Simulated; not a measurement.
# Mg4F8Be8, r2SCAN: a self-consistent calculation at fixed positions

Program: an electronic-structure code (development build), plane waves with its own PAW datasets. The cell is disordered. It was generated, and needn't be a real material.

## Input

Lengths are in Å, energies in eV and positions fractional. Keys for the starting density, mixing and convergence are left out.

```yaml
crystal:
  lattice:
    - [5.285401, -0.057974, 1.526898]
    - [0.899446, 5.617477, -0.242888]
    - [-0.074754, 0.137692, 5.841583]
  atoms:
    - { symbol: Mg, position: [0.528139, 0.7496, 0.831286] }
    - { symbol: Mg, position: [0.356671, 0.076697, 0.509051] }
    - { symbol: Mg, position: [0.977589, 0.662466, 0.503005] }
    - { symbol: Mg, position: [0.051231, 0.945155, 0.86848] }
    - { symbol: F, position: [0.618735, 0.607226, 0.458272] }
    - { symbol: F, position: [0.211472, 0.586329, 0.740236] }
    - { symbol: F, position: [0.693476, 0.28346, 0.863929] }
    - { symbol: F, position: [0.435074, 0.190583, 0.875386] }
    - { symbol: F, position: [0.737101, 0.936916, 0.404085] }
    - { symbol: F, position: [0.522834, 0.37481, 0.427959] }
    - { symbol: F, position: [0.85069, 0.498802, 0.826236] }
    - { symbol: F, position: [0.308978, 0.447338, 0.304778] }
    - { symbol: Be, position: [0.908906, 0.091414, 0.556171] }
    - { symbol: Be, position: [0.191863, 0.524341, 0.048346] }
    - { symbol: Be, position: [0.675184, 0.091021, 0.15331] }
    - { symbol: Be, position: [0.703222, 0.437286, 0.131806] }
    - { symbol: Be, position: [0.278847, 0.032434, 0.136599] }
    - { symbol: Be, position: [0.988105, 0.303878, 0.278873] }
    - { symbol: Be, position: [0.837892, 0.738175, 0.155994] }
    - { symbol: Be, position: [0.441491, 0.729383, 0.254141] }
kpoints:
  mp_grid: { grid: [4, 3, 3], shift: [0.5, 0.5, 0.5] }
magnetization:
  spin_polarized: false
scf:
  occupations: { method: fermi_dirac }
  lower_state_search: "off"
hamiltonian:
  pseudopotentials: { kind: paw }
  xc: r2scan
basis:
  ecutwfc: 500
```

## Result

- Free energy: -14905.2757 eV per cell, -745.2638 eV per atom (its zero depends on the PAW datasets)
- Energy extrapolated to zero smearing: -14905.2098 eV per cell
- Valence electrons: 112
- k-points at the start of the run: 18
- Spin: not polarised

Electrons near each atom are the smooth valence density's integral over a sphere (radii in Å: Mg 1.40, F 0.96, Be 1.31). The spheres may overlap, only waves up to 11 Å⁻¹ are summed, and the values aren't ionic charges.

| Atom | Electrons |
|---|---|
| Mg 1 | 9.30 |
| Mg 2 | 9.53 |
| Mg 3 | 9.52 |
| Mg 4 | 9.55 |
| F 5 | 6.98 |
| F 6 | 6.80 |
| F 7 | 6.95 |
| F 8 | 6.81 |
| F 9 | 6.88 |
| F 10 | 7.06 |
| F 11 | 6.91 |
| F 12 | 6.93 |
| Be 13 | 2.29 |
| Be 14 | 2.32 |
| Be 15 | 2.40 |
| Be 16 | 3.04 |
| Be 17 | 2.31 |
| Be 18 | 2.30 |
| Be 19 | 2.74 |
| Be 20 | 2.67 |

Long-wave Fourier components of the smooth valence density, as its integral over the cell times exp(-iG·r), in electrons:

| h k l | d, Å | Re | Im |
|---|---|---|---|
| 0 1 0 | 5.637 | -9.00 | 5.34 |
| 0 0 1 | 5.625 | -12.1 | 14.9 |
| 1 0 0 | 5.253 | -12.3 | 2.65 |
| 1 0 1 | 4.492 | 4.74 | 5.20 |
| 1 1 0 | 4.144 | -2.08 | 8.70 |
| 0 1 -1 | 4.103 | 9.84 | -6.90 |
| 0 1 1 | 3.870 | 0.52 | -4.03 |
| 1 1 1 | 3.646 | 19.8 | -4.60 |
| 1 -1 0 | 3.599 | 4.74 | -15.2 |
| 1 0 -1 | 3.408 | 4.47 | -3.08 |
| 1 -1 1 | 3.393 | 1.87 | -7.86 |
| 1 1 -1 | 3.094 | 2.94 | -11.7 |
| 0 2 0 | 2.818 | 7.47 | -7.07 |
| 1 0 2 | 2.816 | -11.7 | -4.86 |

This state isn't known to be the ground state.
